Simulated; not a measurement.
# HgSe, a composed functional with spin-orbit coupling: a self-consistent calculation at fixed positions

Program: an electronic-structure code (development build), plane waves with its own PAW datasets. The cell is a known structure type with other elements put in, at an estimated volume. It was generated, and needn't be a real material.

## Input

Lengths are in Å, energies in eV and positions fractional. Keys for the starting density, mixing and convergence are left out.

```yaml
crystal:
  lattice:
    - [0.0, 3.084206, 3.084206]
    - [3.084206, 0.0, 3.084206]
    - [3.084206, 3.084206, 0.0]
  atoms:
    - { symbol: Hg, position: [0.0, 0.0, 0.0] }
    - { symbol: Se, position: [0.5, 0.5, 0.5] }
kpoints:
  mp_grid: { grid: [3, 3, 3], shift: [0, 0, 0] }
magnetization:
  noncollinear: true
  spin_orbit: true
scf:
  occupations: { method: fermi_dirac }
hamiltonian:
  pseudopotentials: { kind: paw_fr }
  xc:
    exchange: pbe
    correlation: pbe
    exx: { coeff: 0.271, omega: 0.264 }
basis:
  ecutwfc: 420
```

## Result

The hybrid ran on the mesh above. Its free energy and density were then corrected to a 5×5×5 mesh, by adding the change that a PBE run showed between the two meshes.

- Free energy: -19299.6520 eV per cell, -9649.8260 eV per atom (its zero depends on the PAW datasets)
- Valence electrons: 36
- k-points at the start of the run: 4
- Spin: spinor wavefunctions, with every site's spin moment under 0.01 μB

Electrons near each atom are the smooth valence density's integral over a sphere (radii in Å: Hg 1.40, Se 1.40). The spheres may overlap, only waves up to 11 Å⁻¹ are summed, and the values aren't ionic charges.

| Atom | Electrons |
|---|---|
| Hg 1 | 18.31 |
| Se 2 | 14.81 |

Long-wave Fourier components of the smooth valence density, as its integral over the cell times exp(-iG·r), in electrons:

| h k l | d, Å | Re | Im |
|---|---|---|---|
| 0 0 1 | 3.561 | 2.09 | 0.00 |
| 0 1 0 | 3.561 | 2.09 | 0.00 |
| 1 0 0 | 3.561 | 2.09 | 0.00 |
| 1 1 1 | 3.561 | 2.09 | 0.00 |
| 0 1 1 | 3.084 | 23.8 | 0.00 |
| 1 0 1 | 3.084 | 23.8 | 0.00 |
| 1 1 0 | 3.084 | 23.8 | 0.00 |
| 0 1 -1 | 2.181 | 17.3 | 0.00 |
| 1 0 -1 | 2.181 | 17.3 | 0.00 |
| 1 1 2 | 2.181 | 17.3 | 0.00 |
| 1 2 1 | 2.181 | 17.3 | 0.00 |
| 1 -1 0 | 2.181 | 17.3 | 0.00 |
| 2 1 1 | 2.181 | 17.3 | 0.00 |
| 0 1 2 | 1.860 | -0.24 | 0.00 |

This state isn't known to be the ground state.
